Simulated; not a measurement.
# CuC6O6, a composed functional: a self-consistent calculation at fixed positions

Program: an electronic-structure code (development build), plane waves with its own PAW datasets. The system is an isolated atom, molecule or cluster in a periodic box.

## Input

Lengths are in Å, energies in eV and positions fractional. Keys for the starting density, mixing and convergence are left out.

```yaml
crystal:
  lattice:
    - [17.075629, 0.0, 0.0]
    - [0.0, 17.075629, 0.0]
    - [0.0, 0.0, 17.075629]
  atoms:
    - { symbol: Cu, position: [0.5, 0.5, 0.5], spin: 1 }
    - { symbol: C, position: [0.61906975, 0.5, 0.5] }
    - { symbol: O, position: [0.686417197, 0.5, 0.5] }
    - { symbol: C, position: [0.5, 0.61906975, 0.5] }
    - { symbol: O, position: [0.5, 0.686417197, 0.5] }
    - { symbol: C, position: [0.38093025, 0.5, 0.5] }
    - { symbol: O, position: [0.313582803, 0.5, 0.5] }
    - { symbol: C, position: [0.5, 0.38093025, 0.5] }
    - { symbol: O, position: [0.5, 0.313582803, 0.5] }
    - { symbol: C, position: [0.5, 0.5, 0.61906975] }
    - { symbol: O, position: [0.5, 0.5, 0.686417197] }
    - { symbol: C, position: [0.5, 0.5, 0.38093025] }
    - { symbol: O, position: [0.5, 0.5, 0.313582803] }
kpoints:
  mp_grid: { grid: [1, 1, 1], shift: [0.0, 0.0, 0.0] }
magnetization:
  spin_polarized: true
scf:
  occupations: { method: fermi_dirac, width: 0.0427 }
hamiltonian:
  pseudopotentials: { kind: paw }
  xc: { exchange: r2scan, correlation: pbe }
basis:
  ecutwfc: 500
```

## Result

- Free energy: -11538.3245 eV per cell, -887.5634 eV per atom (its zero depends on the PAW datasets)
- Energy extrapolated to zero smearing: -11538.2836 eV per cell
- Valence electrons: 79
- k-points at the start of the run: 1
- Spin: collinear
- Total spin moment of the cell: about 1.0 μB

Electrons near each atom are the smooth valence density's integral over a sphere (radii in Å: Cu 1.40, C 1.06, O 0.95). The spheres may overlap, only waves up to 11 Å⁻¹ are summed, and the values aren't ionic charges. The spin moments are the program's own, from other spheres that don't overlap.

| Atom | Electrons | Spin moment, μB |
|---|---|---|
| Cu 1 | 19.41 | 0.15 |
| C 2 | 4.76 | 0.02 |
| O 3 | 6.00 | 0.02 |
| C 4 | 4.76 | 0.02 |
| O 5 | 6.00 | 0.02 |
| C 6 | 4.76 | 0.02 |
| O 7 | 6.00 | 0.02 |
| C 8 | 4.76 | 0.02 |
| O 9 | 6.00 | 0.02 |
| C 10 | 4.76 | 0.02 |
| O 11 | 6.00 | 0.02 |
| C 12 | 4.76 | 0.02 |
| O 13 | 6.00 | 0.02 |

Long-wave Fourier components of the smooth valence density, as its integral over the cell times exp(-iG·r), in electrons:

| h k l | d, Å | Re | Im |
|---|---|---|---|
| 0 0 1 | 17.076 | -68.6 | 0.00 |
| 0 1 0 | 17.076 | -68.6 | 0.00 |
| 1 0 0 | 17.076 | -68.6 | 0.00 |
| 0 1 1 | 12.074 | 58.3 | 0.00 |
| 0 1 -1 | 12.074 | 58.3 | 0.00 |
| 1 0 1 | 12.074 | 58.3 | 0.00 |
| 1 0 -1 | 12.074 | 58.3 | 0.00 |
| 1 1 0 | 12.074 | 58.3 | 0.00 |
| 1 -1 0 | 12.074 | 58.3 | 0.00 |
| 1 1 1 | 9.859 | -48.4 | 0.00 |
| 1 1 -1 | 9.859 | -48.4 | 0.00 |
| 1 -1 1 | 9.859 | -48.4 | 0.00 |
| 1 -1 -1 | 9.859 | -48.4 | 0.00 |
| 0 0 2 | 8.538 | 48.5 | 0.00 |

This state isn't known to be the ground state.
